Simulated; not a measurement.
# Tl4Ba6Cl4O10, revPBE: a self-consistent calculation at fixed positions

Program: an electronic-structure code (development build), plane waves with its own PAW datasets. The cell is a slab in vacuum. It was generated, and needn't be a real material.

## Input

Lengths are in Å, energies in eV and positions fractional. Keys for the starting density, mixing and convergence are left out.

```yaml
crystal:
  lattice:
    - [4.295482, 0.0, 0.0]
    - [-0.006176, 4.381238, 0.0]
    - [0.0, 0.0, 33.637488]
  atoms:
    - { symbol: Tl, position: [0.62698, 0.606397, 0.031582] }
    - { symbol: Tl, position: [0.122214, 0.142951, 0.41235] }
    - { symbol: Tl, position: [0.641168, 0.597734, 0.159334] }
    - { symbol: Tl, position: [0.161335, 0.090611, 0.540129] }
    - { symbol: Ba, position: [0.136483, 0.106428, 0.096839] }
    - { symbol: Ba, position: [0.664087, 0.612195, 0.469839] }
    - { symbol: Ba, position: [0.632608, 0.59598, 0.346329] }
    - { symbol: Ba, position: [0.189674, 0.095752, 0.728463] }
    - { symbol: Ba, position: [0.130582, 0.11614, 0.219617] }
    - { symbol: Ba, position: [0.649335, 0.582275, 0.597217] }
    - { symbol: Cl, position: [0.166628, 0.106924, 0.311735] }
    - { symbol: Cl, position: [0.653126, 0.573563, 0.689677] }
    - { symbol: Cl, position: [0.689434, 0.602437, 0.253811] }
    - { symbol: Cl, position: [0.199367, 0.058133, 0.630337] }
    - { symbol: O, position: [0.618251, 0.647741, 0.099282] }
    - { symbol: O, position: [0.178118, 0.124723, 0.471062] }
    - { symbol: O, position: [0.60469, 0.109103, 0.024529] }
    - { symbol: O, position: [0.137217, 0.612366, 0.401708] }
    - { symbol: O, position: [0.137467, 0.611578, 0.027826] }
    - { symbol: O, position: [0.671073, 0.109726, 0.402884] }
    - { symbol: O, position: [0.627488, 0.122741, 0.16446] }
    - { symbol: O, position: [0.148074, 0.579232, 0.537311] }
    - { symbol: O, position: [0.135104, 0.594891, 0.165861] }
    - { symbol: O, position: [0.705869, 0.114136, 0.53774] }
kpoints:
  mp_grid: { grid: [4, 4, 1], shift: [0.5, 0.0, 0.0] }
magnetization:
  spin_polarized: false
scf:
  occupations: { method: cold, width: 0.0141 }
  lower_state_search: "off"
hamiltonian:
  pseudopotentials: { kind: paw }
  xc: revpbe
basis:
  ecutwfc: 420
```

## Result

- Free energy: -91583.6464 eV per cell, -3815.9853 eV per atom (its zero depends on the PAW datasets)
- Energy extrapolated to zero smearing: -91583.6454 eV per cell
- Valence electrons: 200
- k-points at the start of the run: 8
- Spin: not polarised

Electrons near each atom are the smooth valence density's integral over a sphere (radii in Å: Tl 1.40, Ba 1.40, Cl 1.28, O 0.95). The spheres may overlap, only waves up to 11 Å⁻¹ are summed, and the values aren't ionic charges.

| Atom | Electrons |
|---|---|
| Tl 1 | 11.32 |
| Tl 2 | 11.73 |
| Tl 3 | 11.59 |
| Tl 4 | 11.56 |
| Ba 5 | 7.31 |
| Ba 6 | 7.31 |
| Ba 7 | 7.36 |
| Ba 8 | 7.32 |
| Ba 9 | 7.38 |
| Ba 10 | 7.36 |
| Cl 11 | 6.26 |
| Cl 12 | 6.24 |
| Cl 13 | 6.27 |
| Cl 14 | 6.26 |
| O 15 | 5.64 |
| O 16 | 5.65 |
| O 17 | 5.47 |
| O 18 | 5.61 |
| O 19 | 5.51 |
| O 20 | 5.65 |
| O 21 | 5.61 |
| O 22 | 5.59 |
| O 23 | 5.62 |
| O 24 | 5.64 |

Long-wave Fourier components of the smooth valence density, as its integral over the cell times exp(-iG·r), in electrons:

| h k l | d, Å | Re | Im |
|---|---|---|---|
| 0 0 1 | 33.638 | -33.3 | -49.7 |
| 0 0 2 | 16.819 | 27.9 | -41.2 |
| 0 0 3 | 11.213 | -6.27 | -27.8 |
| 0 0 4 | 8.409 | 1.18 | 1.02 |
| 0 0 5 | 6.728 | 14.5 | 6.75 |
| 0 0 6 | 5.606 | 4.30 | -31.7 |
| 0 0 7 | 4.805 | 23.8 | -6.70 |
| 0 1 0 | 4.381 | -2.26 | -2.70 |
| 0 1 1 | 4.345 | -14.6 | 25.4 |
| 0 1 -1 | 4.345 | -20.8 | 10.1 |
| 1 0 0 | 4.295 | -1.71 | -1.54 |
| 1 0 1 | 4.261 | -10.7 | 19.2 |
| 1 0 -1 | 4.261 | -25.5 | 15.9 |
| 0 1 2 | 4.240 | 11.9 | 7.73 |

This state isn't known to be the ground state.
